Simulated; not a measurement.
# Sm2Te6, r2SCAN: a self-consistent calculation at fixed positions

Program: an electronic-structure code (development build), plane waves with its own PAW datasets. The cell matches entry 4110943 of the Crystallography Open Database, at 1.033 times its volume per atom.

## Input

Lengths are in Å, energies in eV and positions fractional. Keys for the starting density, mixing and convergence are left out.

```yaml
crystal:
  lattice:
    - [2.1909173, 12.97778437, 0.0]
    - [2.1909173, -12.97778437, 0.0]
    - [0.0, 0.0, -4.39467388]
  atoms:
    - { symbol: Sm, position: [0.16959, 0.83041, 0.75], spin: 5.0 }
    - { symbol: Sm, position: [0.83041, 0.16959, 0.25], spin: -5.0 }
    - { symbol: Te, position: [0.29533, 0.70467, 0.75] }
    - { symbol: Te, position: [0.70467, 0.29533, 0.25] }
    - { symbol: Te, position: [0.429, 0.571, 0.25] }
    - { symbol: Te, position: [0.571, 0.429, 0.75] }
    - { symbol: Te, position: [0.07094, 0.92906, 0.25] }
    - { symbol: Te, position: [0.92906, 0.07094, 0.75] }
kpoints:
  mp_grid: { grid: [4, 4, 4], shift: [0.0, 0.0, 0.5] }
magnetization:
  spin_polarized: true
scf:
  occupations: { method: fermi_dirac }
hamiltonian:
  pseudopotentials: { kind: paw }
  xc: r2scan
basis:
  ecutwfc: 500
```

## Result

- Free energy: -58493.6039 eV per cell, -7311.7005 eV per atom (its zero depends on the PAW datasets)
- Energy extrapolated to zero smearing: -58493.4911 eV per cell
- Valence electrons: 128
- k-points at the start of the run: 32 (the crystal's symmetry wasn't imposed)
- Spin: collinear
- Total spin moment of the cell: about 0.0 μB

Electrons near each atom are the smooth valence density's integral over a sphere (radii in Å: Sm 1.40, Te 1.40). The spheres may overlap, only waves up to 11 Å⁻¹ are summed, and the values aren't ionic charges. The spin moments are the program's own, from other spheres that don't overlap.

| Atom | Electrons | Spin moment, μB |
|---|---|---|
| Sm 1 | 13.62 | 5.45 |
| Sm 2 | 13.62 | -5.45 |
| Te 3 | 14.21 | 0.07 |
| Te 4 | 14.21 | -0.07 |
| Te 5 | 14.02 | 0.03 |
| Te 6 | 14.02 | -0.03 |
| Te 7 | 14.02 | -0.03 |
| Te 8 | 14.02 | 0.03 |

Long-wave Fourier components of the smooth valence density, as its integral over the cell times exp(-iG·r), in electrons:

| h k l | d, Å | Re | Im |
|---|---|---|---|
| 1 -1 0 | 12.978 | -3.55 | 0.00 |
| 2 -2 0 | 6.489 | -11.8 | 0.00 |
| 3 -3 0 | 4.326 | -16.7 | 0.00 |
| 1 0 0 | 4.321 | 4.17 | 0.00 |
| 0 1 0 | 4.321 | 4.17 | 0.00 |
| 1 -1 1 | 4.162 | 5.99 | 0.00 |
| 1 -1 -1 | 4.162 | -5.99 | 0.00 |
| 2 -1 0 | 3.909 | -3.98 | 0.00 |
| 1 -2 0 | 3.909 | -3.98 | 0.00 |
| 2 -2 1 | 3.639 | 1.63 | 0.00 |
| 2 -2 -1 | 3.639 | -1.63 | 0.00 |
| 3 -2 0 | 3.348 | -9.44 | 0.00 |
| 2 -3 0 | 3.348 | -9.44 | 0.00 |
| 4 -4 0 | 3.244 | -60.4 | 0.00 |

This state isn't known to be the ground state. An open f shell has many self-consistent states, and a run often ends in a higher one.
